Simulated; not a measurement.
# SH, r2SCAN: a self-consistent calculation at fixed positions

Program: an electronic-structure code (development build), plane waves with its own PAW datasets. The system is an isolated atom, molecule or cluster in a periodic box.

## Input

Lengths are in Å, energies in eV and positions fractional. Keys for the starting density, mixing and convergence are left out.

```yaml
crystal:
  lattice:
    - [8.360191, 0.0, 0.0]
    - [0.0, 8.854134, 0.0]
    - [0.0, 0.0, 7.896952]
  atoms:
    - { symbol: S, position: [0.454152081, 0.56151446, 0.520132471], spin: 1.0 }
    - { symbol: H, position: [0.545847919, 0.43848554, 0.479867529] }
kpoints:
  mp_grid: { grid: [1, 1, 1], shift: [0.0, 0.0, 0.0] }
magnetization:
  spin_polarized: true
scf:
  occupations: { method: fermi_dirac }
hamiltonian:
  pseudopotentials: { kind: paw }
  xc: r2scan
basis:
  ecutwfc: 500
```

## Result

- Free energy: -920.3076 eV per cell, -460.1538 eV per atom (its zero depends on the PAW datasets)
- Energy extrapolated to zero smearing: -920.3060 eV per cell
- Valence electrons: 7
- k-points at the start of the run: 1
- Spin: collinear
- Total spin moment of the cell: about 1.0 μB

Electrons near each atom are the smooth valence density's integral over a sphere (radii in Å: S 1.32, H 0.66). The spheres may overlap, only waves up to 11 Å⁻¹ are summed, and the values aren't ionic charges. The spin moments are the program's own, from other spheres that don't overlap.

| Atom | Electrons | Spin moment, μB |
|---|---|---|
| S 1 | 5.14 | 0.14 |
| H 2 | 0.73 | -0.01 |

Long-wave Fourier components of the smooth valence density, as its integral over the cell times exp(-iG·r), in electrons:

| h k l | d, Å | Re | Im |
|---|---|---|---|
| 0 1 0 | 8.854 | -5.89 | 1.76 |
| 1 0 0 | 8.360 | -6.00 | -1.30 |
| 0 0 1 | 7.897 | -6.20 | 0.58 |
| 1 1 0 | 6.079 | 5.55 | -0.39 |
| 1 -1 0 | 6.079 | 4.53 | 2.61 |
| 0 1 1 | 5.894 | 4.99 | -2.02 |
| 0 1 -1 | 5.894 | 5.45 | -1.04 |
| 1 0 1 | 5.741 | 5.58 | 0.65 |
| 1 0 -1 | 5.741 | 5.07 | 1.59 |
| 1 1 1 | 4.817 | -4.96 | 0.80 |
| 1 1 -1 | 4.817 | -4.91 | -0.10 |
| 1 -1 1 | 4.817 | -4.45 | -1.91 |
| 1 -1 -1 | 4.817 | -3.61 | -2.61 |
| 0 2 0 | 4.427 | 3.44 | -2.30 |

This state isn't known to be the ground state.
